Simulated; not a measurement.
# CrRb, PBE: a self-consistent calculation at fixed positions

Program: an electronic-structure code (development build), plane waves with its own PAW datasets. The cell is a known structure type with other elements put in, at an estimated volume. It was generated, and needn't be a real material.

## Input

Lengths are in Å, energies in eV and positions fractional. Keys for the starting density, mixing and convergence are left out.

```yaml
crystal:
  lattice:
    - [3.739124, 0.0, 0.0]
    - [0.0, 3.739124, 0.0]
    - [0.0, 0.0, 3.739124]
  atoms:
    - { symbol: Cr, position: [0.0, 0.0, 0.0] }
    - { symbol: Rb, position: [0.5, 0.5, 0.5] }
kpoints:
  mp_grid: { grid: [5, 5, 5], shift: [0.5, 0.5, 0.5] }
magnetization:
  spin_polarized: false
scf:
  occupations: { method: fermi_dirac, width: 0.0473 }
  lower_state_search: "off"
hamiltonian:
  pseudopotentials: { kind: paw }
  xc: pbe
basis:
  ecutwfc: 420
```

## Result

- Free energy: -6639.1559 eV per cell, -3319.5780 eV per atom (its zero depends on the PAW datasets)
- Energy extrapolated to zero smearing: -6639.1129 eV per cell
- Valence electrons: 23
- k-points at the start of the run: 10
- Spin: not polarised

Electrons near each atom are the smooth valence density's integral over a sphere (radii in Å: Cr 1.40, Rb 1.40). The spheres may overlap, only waves up to 11 Å⁻¹ are summed, and the values aren't ionic charges.

| Atom | Electrons |
|---|---|
| Cr 1 | 12.83 |
| Rb 2 | 7.58 |

Long-wave Fourier components of the smooth valence density, as its integral over the cell times exp(-iG·r), in electrons:

| h k l | d, Å | Re | Im |
|---|---|---|---|
| 0 0 1 | 3.739 | 5.34 | 0.00 |
| 0 1 0 | 3.739 | 5.34 | 0.00 |
| 1 0 0 | 3.739 | 5.34 | 0.00 |
| 0 1 1 | 2.644 | 12.0 | 0.00 |
| 0 1 -1 | 2.644 | 12.0 | 0.00 |
| 1 0 1 | 2.644 | 12.0 | 0.00 |
| 1 0 -1 | 2.644 | 12.0 | 0.00 |
| 1 1 0 | 2.644 | 12.0 | 0.00 |
| 1 -1 0 | 2.644 | 12.0 | 0.00 |
| 1 1 1 | 2.159 | 4.88 | 0.00 |
| 1 1 -1 | 2.159 | 4.88 | 0.00 |
| 1 -1 1 | 2.159 | 4.88 | 0.00 |
| 1 -1 -1 | 2.159 | 4.88 | 0.00 |
| 0 0 2 | 1.870 | 7.75 | 0.00 |

This state isn't known to be the ground state.
